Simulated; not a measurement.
# Bi2TiIO4, PBE +U: a self-consistent calculation at fixed positions

Program: an electronic-structure code (development build), plane waves with its own PAW datasets. The cell is a known structure type with other elements put in, then strained and with its atoms displaced. It was generated, and needn't be a real material.

## Input

Lengths are in Å, energies in eV and positions fractional. Keys for the starting density, mixing and convergence are left out.

```yaml
crystal:
  lattice:
    - [3.92169, 0.040994, 0.031512]
    - [0.040994, 3.876584, -0.016725]
    - [0.076489, -0.040597, 9.336743]
  atoms:
    - { symbol: Bi, position: [0.577925, 0.522105, 0.729853] }
    - { symbol: Bi, position: [0.533311, 0.532487, 0.267051] }
    - { symbol: Ti, position: [0.037485, 0.850031, 0.012255] }
    - { symbol: I, position: [0.037786, 0.022722, 0.460801] }
    - { symbol: O, position: [0.530068, 0.051683, 0.844689] }
    - { symbol: O, position: [0.009915, 0.543857, 0.866937] }
    - { symbol: O, position: [0.460056, 0.974099, 0.134829] }
    - { symbol: O, position: [0.981882, 0.504405, 0.176233] }
kpoints:
  mp_grid: { grid: [5, 5, 2], shift: [0.0, 0.0, 0.5] }
magnetization:
  spin_polarized: true
scf:
  occupations: { method: fermi_dirac }
hamiltonian:
  pseudopotentials: { kind: paw }
  xc: pbe
  hubbard:
    projectors: all-electron-ortho-atomic
    sites:
      - { species: Ti, l: d, u_eff: 6.12 }
      - { species: O, l: p, u_eff: 0.0 }
    v: [{ species: [Ti, O], l: [d, p], v: 1.23, r_cut: 2.161 }]
basis:
  ecutwfc: 420
```

## Result

- Free energy: -37072.9407 eV per cell, -4634.1176 eV per atom (its zero depends on the PAW datasets)
- Energy extrapolated to zero smearing: -37072.9406 eV per cell
- Valence electrons: 83
- k-points at the start of the run: 25
- Spin: collinear
- Total spin moment of the cell: about 1.0 μB

Electrons near each atom are the smooth valence density's integral over a sphere (radii in Å: Bi 1.40, Ti 1.40, I 1.40, O 0.95). The spheres may overlap, only waves up to 11 Å⁻¹ are summed, and the values aren't ionic charges. The spin moments are the program's own, from other spheres that don't overlap.

| Atom | Electrons | Spin moment, μB |
|---|---|---|
| Bi 1 | 12.74 | 0.00 |
| Bi 2 | 13.01 | 0.00 |
| Ti 3 | 11.13 | 0.65 |
| I 4 | 15.17 | 0.00 |
| O 5 | 5.62 | 0.00 |
| O 6 | 5.76 | -0.02 |
| O 7 | 5.68 | -0.01 |
| O 8 | 5.80 | 0.00 |

Long-wave Fourier components of the smooth valence density, as its integral over the cell times exp(-iG·r), in electrons:

| h k l | d, Å | Re | Im |
|---|---|---|---|
| 0 0 1 | 9.336 | 6.13 | -5.24 |
| 0 0 2 | 4.668 | -6.81 | 5.27 |
| 1 0 0 | 3.921 | 2.08 | 1.70 |
| 0 1 0 | 3.876 | -2.26 | 9.16 |
| 1 0 1 | 3.636 | -5.69 | -3.92 |
| 1 0 -1 | 3.594 | 2.79 | 3.42 |
| 0 1 -1 | 3.591 | -5.49 | 10.4 |
| 0 1 1 | 3.568 | -2.02 | 6.35 |
| 0 0 3 | 3.112 | -11.5 | -6.64 |
| 1 0 2 | 3.027 | 29.3 | -4.52 |
| 0 1 -2 | 2.995 | 26.4 | -1.13 |
| 1 0 -2 | 2.978 | 28.4 | -14.0 |
| 0 1 2 | 2.969 | 31.2 | 5.33 |
| 1 1 0 | 2.786 | 10.4 | -4.73 |

This state isn't known to be the ground state.
